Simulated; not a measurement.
# Ca4C8, PBE: a self-consistent calculation at fixed positions

Program: an electronic-structure code (development build), plane waves with its own PAW datasets. The cell matches entry 1010500 of the Crystallography Open Database, at 1.026 times its volume per atom.

## Input

Lengths are in Å, energies in eV and positions fractional. Keys for the starting density, mixing and convergence are left out.

```yaml
crystal:
  lattice:
    - [5.77929727, 0.0, 0.0]
    - [0.0, 5.77929727, 0.0]
    - [0.0, 0.0, 5.77929727]
  atoms:
    - { symbol: Ca, position: [0.25, 0.25, 0.25] }
    - { symbol: Ca, position: [0.75, 0.75, 0.25] }
    - { symbol: Ca, position: [0.25, 0.75, 0.75] }
    - { symbol: Ca, position: [0.75, 0.25, 0.75] }
    - { symbol: C, position: [0.9, 0.9, 0.9] }
    - { symbol: C, position: [0.1, 0.1, 0.9] }
    - { symbol: C, position: [0.9, 0.1, 0.1] }
    - { symbol: C, position: [0.1, 0.9, 0.1] }
    - { symbol: C, position: [0.6, 0.6, 0.6] }
    - { symbol: C, position: [0.4, 0.4, 0.6] }
    - { symbol: C, position: [0.6, 0.4, 0.4] }
    - { symbol: C, position: [0.4, 0.6, 0.4] }
kpoints:
  mp_grid: { grid: [3, 3, 3], shift: [0.5, 0.5, 0.5] }
magnetization:
  spin_polarized: false
scf:
  occupations: { method: gaussian, width: 0.0259 }
hamiltonian:
  pseudopotentials: { kind: paw }
  xc: pbe
basis:
  ecutwfc: 420
```

## Result

- Free energy: -9264.4813 eV per cell, -772.0401 eV per atom (its zero depends on the PAW datasets)
- Energy extrapolated to zero smearing: -9264.4813 eV per cell
- Valence electrons: 72
- k-points at the start of the run: 4
- Spin: not polarised

Electrons near each atom are the smooth valence density's integral over a sphere (radii in Å: Ca 1.40, C 1.06). The spheres may overlap, only waves up to 11 Å⁻¹ are summed, and the values aren't ionic charges.

| Atom | Electrons |
|---|---|
| Ca 1 | 8.77 |
| Ca 2 | 8.77 |
| Ca 3 | 8.77 |
| Ca 4 | 8.77 |
| C 5 | 4.14 |
| C 6 | 4.14 |
| C 7 | 4.14 |
| C 8 | 4.14 |
| C 9 | 4.14 |
| C 10 | 4.14 |
| C 11 | 4.14 |
| C 12 | 4.14 |

Long-wave Fourier components of the smooth valence density, as the integral over the cell of the density times exp(-iG·r), in electrons:

| h k l | d, Å | Re | Im |
|---|---|---|---|
| 0 1 1 | 4.087 | 16.0 | 0.00 |
| 0 1 -1 | 4.087 | 16.0 | 0.00 |
| 1 0 1 | 4.087 | 16.0 | 0.00 |
| 1 0 -1 | 4.087 | 16.0 | 0.00 |
| 1 1 0 | 4.087 | 16.0 | 0.00 |
| 1 -1 0 | 4.087 | 16.0 | 0.00 |
| 1 1 1 | 3.337 | 0.00 | 19.8 |
| 1 1 -1 | 3.337 | 0.00 | -19.8 |
| 1 -1 1 | 3.337 | 0.00 | -19.8 |
| 1 -1 -1 | 3.337 | 0.00 | 19.8 |
| 0 0 2 | 2.890 | -17.4 | 0.00 |
| 0 2 0 | 2.890 | -17.4 | 0.00 |
| 2 0 0 | 2.890 | -17.4 | 0.00 |
| 1 1 2 | 2.359 | 2.01 | 0.00 |

This state isn't known to be the ground state.
